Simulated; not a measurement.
# F6MoNa, r2SCAN: a self-consistent calculation at fixed positions

Program: an electronic-structure code (development build), plane waves with its own PAW datasets. The cell is strained, with displaced atoms. It was generated, and needn't be a real material.

## Input

Lengths are in Å, energies in eV and positions fractional. Keys for the starting density, mixing and convergence are left out.

```yaml
crystal:
  lattice:
    - [0.059261, 4.193997, 4.194155]
    - [4.141717, 0.066687, 4.18673]
    - [4.15168, 4.196534, 0.056724]
  atoms:
    - { symbol: F, position: [0.789922, 0.190417, 0.247266] }
    - { symbol: F, position: [0.165559, 0.843163, 0.253184] }
    - { symbol: F, position: [0.181596, 0.800864, 0.818407] }
    - { symbol: F, position: [0.778145, 0.227552, 0.798824] }
    - { symbol: F, position: [0.200423, 0.240237, 0.775221] }
    - { symbol: F, position: [0.789151, 0.791835, 0.210281] }
    - { symbol: Mo, position: [0.972126, 0.01615, 0.996651], spin: 2.0 }
    - { symbol: Na, position: [0.511203, 0.49192, 0.495731] }
kpoints:
  mp_grid: { grid: [4, 4, 4], shift: [0.5, 0.5, 0.0] }
magnetization:
  spin_polarized: true
scf:
  occupations: { method: fermi_dirac, width: 0.0502 }
hamiltonian:
  pseudopotentials: { kind: paw }
  xc: r2scan
basis:
  ecutwfc: 500
```

## Result

- Free energy: -11315.8986 eV per cell, -1414.4873 eV per atom (its zero depends on the PAW datasets)
- Energy extrapolated to zero smearing: -11315.8982 eV per cell
- Valence electrons: 65
- k-points at the start of the run: 32
- Spin: collinear
- Total spin moment of the cell: about 1.0 μB

Electrons near each atom are the smooth valence density's integral over a sphere (radii in Å: F 0.96, Mo 1.40, Na 1.40). The spheres may overlap, only waves up to 11 Å⁻¹ are summed, and the values aren't ionic charges. The spin moments are the program's own, from other spheres that don't overlap.

| Atom | Electrons | Spin moment, μB |
|---|---|---|
| F 1 | 6.87 | 0.00 |
| F 2 | 6.80 | 0.01 |
| F 3 | 6.99 | 0.02 |
| F 4 | 7.00 | 0.04 |
| F 5 | 6.80 | 0.03 |
| F 6 | 6.93 | 0.05 |
| Mo 7 | 16.31 | 0.37 |
| Na 8 | 8.23 | 0.00 |

Long-wave Fourier components of the smooth valence density, as the integral over the cell of the density times exp(-iG·r), in electrons:

| h k l | d, Å | Re | Im |
|---|---|---|---|
| 1 1 1 | 4.859 | 10.3 | -0.09 |
| 0 0 1 | 4.771 | 9.84 | -0.91 |
| 1 0 0 | 4.767 | 14.7 | 3.46 |
| 0 1 0 | 4.756 | 13.5 | -2.55 |
| 1 1 0 | 4.162 | 30.4 | 2.20 |
| 1 0 1 | 4.161 | 30.5 | 0.90 |
| 0 1 1 | 4.116 | 30.3 | -3.65 |
| 2 1 1 | 2.965 | 5.34 | 1.76 |
| 1 1 2 | 2.951 | 5.79 | 8.02 |
| 1 2 1 | 2.944 | 4.56 | -2.31 |
| 0 1 -1 | 2.920 | 4.79 | 3.80 |
| 1 0 -1 | 2.910 | 5.34 | 1.46 |
| 1 -1 0 | 2.902 | 8.25 | -1.10 |
| 2 1 2 | 2.532 | -1.75 | 3.17 |

This state isn't known to be the ground state.
